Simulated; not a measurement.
# Ga2Si2Li2, PBE: a self-consistent calculation at fixed positions

Program: an electronic-structure code (development build), plane waves with its own PAW datasets. The cell is a known structure type with other elements put in, at an estimated volume. It was generated, and needn't be a real material.

## Input

Lengths are in Å, energies in eV and positions fractional. Keys for the starting density, mixing and convergence are left out.

```yaml
crystal:
  lattice:
    - [4.169307, 0.0, 0.0]
    - [-2.084653, 3.61073, 0.0]
    - [0.0, 0.0, 6.77375]
  atoms:
    - { symbol: Ga, position: [0.3333, 0.6667, 0.059] }
    - { symbol: Ga, position: [0.6666, 0.3333, 0.559] }
    - { symbol: Si, position: [0.3333, 0.6667, 0.444] }
    - { symbol: Si, position: [0.6666, 0.3333, 0.944] }
    - { symbol: Li, position: [0.0, 0.0, 0.247] }
    - { symbol: Li, position: [0.0, 0.0, 0.747] }
kpoints:
  mp_grid: { grid: [5, 5, 3], shift: [0.0, 0.0, 0.5] }
magnetization:
  spin_polarized: false
scf:
  occupations: { method: fermi_dirac, width: 0.0479 }
  lower_state_search: "off"
hamiltonian:
  pseudopotentials: { kind: paw }
  xc: pbe
basis:
  ecutwfc: 420
```

## Result

- Free energy: -9248.1852 eV per cell, -1541.3642 eV per atom (its zero depends on the PAW datasets)
- Energy extrapolated to zero smearing: -9248.1827 eV per cell
- Valence electrons: 40
- k-points at the start of the run: 24
- Spin: not polarised

Electrons near each atom are the smooth valence density's integral over a sphere (radii in Å: Ga 1.40, Si 1.40, Li 1.40). The spheres may overlap, only waves up to 11 Å⁻¹ are summed, and the values aren't ionic charges.

| Atom | Electrons |
|---|---|
| Ga 1 | 12.16 |
| Ga 2 | 12.16 |
| Si 3 | 3.37 |
| Si 4 | 3.37 |
| Li 5 | 2.70 |
| Li 6 | 2.70 |

Long-wave Fourier components of the smooth valence density, as the integral over the cell of the density times exp(-iG·r), in electrons:

| h k l | d, Å | Re | Im |
|---|---|---|---|
| 0 1 0 | 3.611 | -7.64 | 0.00 |
| 1 0 0 | 3.611 | -7.64 | 0.00 |
| 1 -1 0 | 3.611 | -7.64 | 0.00 |
| 0 0 2 | 3.387 | 12.6 | -11.3 |
| 0 1 1 | 3.186 | 6.68 | 13.1 |
| 0 1 -1 | 3.186 | -6.68 | 13.1 |
| 1 0 1 | 3.186 | -6.68 | -13.1 |
| 1 0 -1 | 3.186 | 6.68 | -13.1 |
| 1 -1 1 | 3.186 | 6.68 | 13.1 |
| 1 -1 -1 | 3.186 | -6.68 | 13.1 |
| 0 1 2 | 2.470 | -9.57 | 5.01 |
| 0 1 -2 | 2.470 | -9.57 | -5.01 |
| 1 0 2 | 2.470 | -9.58 | 5.01 |
| 1 0 -2 | 2.470 | -9.57 | -5.01 |

This state isn't known to be the ground state.
